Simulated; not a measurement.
# BrNa, PBE: a self-consistent calculation at fixed positions

Program: an electronic-structure code (development build), plane waves with its own PAW datasets. The cell matches entry 9007466 of the Crystallography Open Database, at 0.974 times its volume per atom.

## Input

Lengths are in Å, energies in eV and positions fractional. Keys for the starting density, mixing and convergence are left out.

```yaml
crystal:
  lattice:
    - [0.0, 2.972497, 2.972497]
    - [2.972497, 0.0, 2.972497]
    - [2.972497, 2.972497, 0.0]
  atoms:
    - { symbol: Br, position: [0.0, 0.0, 0.0] }
    - { symbol: Na, position: [0.5, 0.5, 0.5] }
kpoints:
  mp_grid: { grid: [5, 5, 5], shift: [0.0, 0.0, 0.0] }
magnetization:
  spin_polarized: false
scf:
  occupations: { method: fermi_dirac }
  lower_state_search: "off"
hamiltonian:
  pseudopotentials: { kind: paw }
  xc: pbe
basis:
  ecutwfc: 420
```

## Result

- Free energy: -4272.7563 eV per cell, -2136.3782 eV per atom (its zero depends on the PAW datasets)
- Energy extrapolated to zero smearing: -4272.7563 eV per cell
- Valence electrons: 16
- k-points at the start of the run: 10
- Spin: not polarised

Electrons near each atom are the smooth valence density's integral over a sphere (radii in Å: Br 1.40, Na 1.40). The spheres may overlap, only waves up to 11 Å⁻¹ are summed, and the values aren't ionic charges.

| Atom | Electrons |
|---|---|
| Br 1 | 6.13 |
| Na 2 | 8.22 |

Long-wave Fourier components of the smooth valence density, as its integral over the cell times exp(-iG·r), in electrons:

| h k l | d, Å | Re | Im |
|---|---|---|---|
| 0 0 1 | 3.432 | -3.36 | 0.00 |
| 0 1 0 | 3.432 | -3.36 | 0.00 |
| 1 0 0 | 3.432 | -3.36 | 0.00 |
| 1 1 1 | 3.432 | -3.36 | 0.00 |
| 0 1 1 | 2.973 | 9.46 | 0.00 |
| 1 0 1 | 2.973 | 9.46 | 0.00 |
| 1 1 0 | 2.973 | 9.46 | 0.00 |
| 0 1 -1 | 2.102 | 6.49 | 0.00 |
| 1 0 -1 | 2.102 | 6.49 | 0.00 |
| 1 1 2 | 2.102 | 6.49 | 0.00 |
| 1 -1 0 | 2.102 | 6.49 | 0.00 |
| 1 2 1 | 2.102 | 6.49 | 0.00 |
| 2 1 1 | 2.102 | 6.49 | 0.00 |
| 0 1 2 | 1.792 | -4.56 | 0.00 |

This state isn't known to be the ground state.
